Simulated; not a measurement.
# Fe2Sc6C8, r2SCAN: a self-consistent calculation at fixed positions

Program: an electronic-structure code (development build), plane waves with its own PAW datasets. The cell is a slab in vacuum. It was generated, and needn't be a real material.

## Input

Lengths are in Å, energies in eV and positions fractional. Keys for the starting density, mixing and convergence are left out.

```yaml
crystal:
  lattice:
    - [5.480417, 0.0, 0.0]
    - [2.672128, 6.117, 0.0]
    - [0.0, 0.0, 21.54606434]
  atoms:
    - { symbol: Fe, position: [0.05757, 0.023594, 0.39954925] }
    - { symbol: Fe, position: [0.425227, 0.025223, 0.52402582] }
    - { symbol: Sc, position: [0.548448, 0.00338, 0.3945036] }
    - { symbol: Sc, position: [0.929653, 0.031682, 0.52325633] }
    - { symbol: Sc, position: [0.445168, 0.623021, 0.45927435] }
    - { symbol: Sc, position: [0.791999, 0.642625, 0.58613341] }
    - { symbol: Sc, position: [0.044372, 0.408114, 0.45778086] }
    - { symbol: Sc, position: [0.397416, 0.409815, 0.58363757] }
    - { symbol: C, position: [0.516644, 0.257793, 0.4805788] }
    - { symbol: C, position: [0.879223, 0.277961, 0.6054964] }
    - { symbol: C, position: [0.724187, 0.25933, 0.43946416] }
    - { symbol: C, position: [0.088596, 0.272997, 0.56080416] }
    - { symbol: C, position: [0.975987, 0.756601, 0.43633685] }
    - { symbol: C, position: [0.331927, 0.765565, 0.56885607] }
    - { symbol: C, position: [0.76947, 0.751148, 0.48173612] }
    - { symbol: C, position: [0.117568, 0.786202, 0.60483331] }
kpoints:
  mp_grid: { grid: [4, 3, 1], shift: [0.5, 0.5, 0.0] }
magnetization:
  spin_polarized: false
scf:
  occupations: { method: fermi_dirac }
  lower_state_search: "off"
hamiltonian:
  pseudopotentials: { kind: paw }
  xc: r2scan
efield:
  axis: 3
  dipole_correction: true
basis:
  ecutwfc: 500
```

## Result

- Free energy: -23825.1733 eV per cell, -1489.0733 eV per atom (its zero depends on the PAW datasets)
- Energy extrapolated to zero smearing: -23825.0011 eV per cell
- Valence electrons: 130
- k-points at the start of the run: 6
- Spin: not polarised

Electrons near each atom are the smooth valence density's integral over a sphere (radii in Å: Fe 1.40, Sc 1.40, C 1.06). The spheres may overlap, only waves up to 11 Å⁻¹ are summed, and the values aren't ionic charges.

| Atom | Electrons |
|---|---|
| Fe 1 | 15.68 |
| Fe 2 | 16.06 |
| Sc 3 | 9.52 |
| Sc 4 | 9.89 |
| Sc 5 | 9.71 |
| Sc 6 | 9.67 |
| Sc 7 | 9.81 |
| Sc 8 | 9.68 |
| C 9 | 4.14 |
| C 10 | 3.79 |
| C 11 | 4.08 |
| C 12 | 4.05 |
| C 13 | 3.93 |
| C 14 | 4.18 |
| C 15 | 4.03 |
| C 16 | 4.01 |

Long-wave Fourier components of the smooth valence density, as its integral over the cell times exp(-iG·r), in electrons:

| h k l | d, Å | Re | Im |
|---|---|---|---|
| 0 0 1 | 21.546 | -116 | -2.58 |
| 0 0 2 | 10.773 | 80.4 | 3.57 |
| 0 0 3 | 7.182 | -36.4 | -2.39 |
| 0 1 0 | 6.117 | 19.2 | -2.89 |
| 0 1 1 | 5.884 | -18.1 | -10.7 |
| 0 1 -1 | 5.884 | -14.7 | 16.3 |
| 0 0 4 | 5.386 | -0.85 | -0.30 |
| 0 1 2 | 5.319 | 12.2 | 16.8 |
| 0 1 -2 | 5.319 | 7.18 | -22.2 |
| 1 0 0 | 5.022 | 1.99 | -4.47 |
| 1 1 0 | 4.981 | -0.62 | -5.94 |
| 1 0 1 | 4.891 | -0.84 | 1.00 |
| 1 0 -1 | 4.891 | 0.08 | 7.41 |
| 1 1 1 | 4.853 | 0.06 | 2.28 |

This state isn't known to be the ground state.
